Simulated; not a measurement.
# Sb4S4As4, a composed functional: a self-consistent calculation at fixed positions

Program: an electronic-structure code (development build), plane waves with its own PAW datasets. The cell is a known structure type with other elements put in, at an estimated volume, with no exact symmetry. It was generated, and needn't be a real material.

## Input

Lengths are in Å, energies in eV and positions fractional. Keys for the starting density, mixing and convergence are left out.

```yaml
crystal:
  lattice:
    - [7.43781737, -0.07754121, -0.08168418]
    - [-0.09378423, 8.91952558, -0.11717448]
    - [-0.04084209, -0.04844067, 3.69033157]
  atoms:
    - { symbol: Sb, position: [0.134836, 0.139005, 0.297338] }
    - { symbol: Sb, position: [0.858585, 0.866404, 0.721594] }
    - { symbol: Sb, position: [0.647672, 0.371615, 0.223563] }
    - { symbol: Sb, position: [0.352112, 0.648285, 0.779588] }
    - { symbol: S, position: [0.789703, 0.028517, 0.26648] }
    - { symbol: S, position: [0.20247, 0.959444, 0.75267] }
    - { symbol: S, position: [0.29831, 0.450992, 0.222172] }
    - { symbol: S, position: [0.708685, 0.531091, 0.745679] }
    - { symbol: As, position: [0.468597, 0.824483, 0.254038] }
    - { symbol: As, position: [0.515043, 0.175751, 0.748974] }
    - { symbol: As, position: [0.97402, 0.679122, 0.248989] }
    - { symbol: As, position: [0.009172, 0.319085, 0.723539] }
kpoints:
  mp_grid: { grid: [3, 2, 5], shift: [0.0, 0.5, 0.0] }
magnetization:
  spin_polarized: false
scf:
  occupations: { method: fermi_dirac }
  lower_state_search: "off"
hamiltonian:
  pseudopotentials: { kind: paw }
  xc: { exchange: { slater: 0.43, rpbe: 0.57 }, correlation: lyp }
basis:
  ecutwfc: 420
```

## Result

- Free energy: -48346.1238 eV per cell, -4028.8436 eV per atom (its zero depends on the PAW datasets)
- Energy extrapolated to zero smearing: -48345.9821 eV per cell
- Valence electrons: 144
- k-points at the start of the run: 15
- Spin: not polarised

Electrons near each atom are the smooth valence density's integral over a sphere (radii in Å: Sb 1.40, S 1.32, As 1.40). The spheres may overlap, only waves up to 11 Å⁻¹ are summed, and the values aren't ionic charges.

| Atom | Electrons |
|---|---|
| Sb 1 | 13.26 |
| Sb 2 | 13.33 |
| Sb 3 | 13.29 |
| Sb 4 | 13.21 |
| S 5 | 5.47 |
| S 6 | 5.41 |
| S 7 | 5.33 |
| S 8 | 5.49 |
| As 9 | 14.04 |
| As 10 | 13.88 |
| As 11 | 13.94 |
| As 12 | 13.99 |

Long-wave Fourier components of the smooth valence density, as its integral over the cell times exp(-iG·r), in electrons:

| h k l | d, Å | Re | Im |
|---|---|---|---|
| 0 1 0 | 8.916 | 1.09 | 0.54 |
| 1 0 0 | 7.435 | 1.32 | 0.50 |
| 1 -1 0 | 5.771 | 1.10 | -0.97 |
| 1 1 0 | 5.651 | 3.75 | -2.48 |
| 0 2 0 | 4.458 | -22.7 | 1.79 |
| 1 -2 0 | 3.860 | 20.6 | 3.70 |
| 1 2 0 | 3.788 | -22.1 | 2.58 |
| 2 0 0 | 3.718 | 22.7 | 4.39 |
| 0 0 1 | 3.689 | -3.20 | 0.14 |
| 2 -1 0 | 3.458 | 39.0 | 2.44 |
| 0 1 -1 | 3.441 | -12.4 | 1.27 |
| 2 1 0 | 3.405 | -35.2 | -1.15 |
| 0 1 1 | 3.377 | 1.85 | 3.85 |
| 1 0 -1 | 3.334 | -6.69 | -0.16 |

This state isn't known to be the ground state.
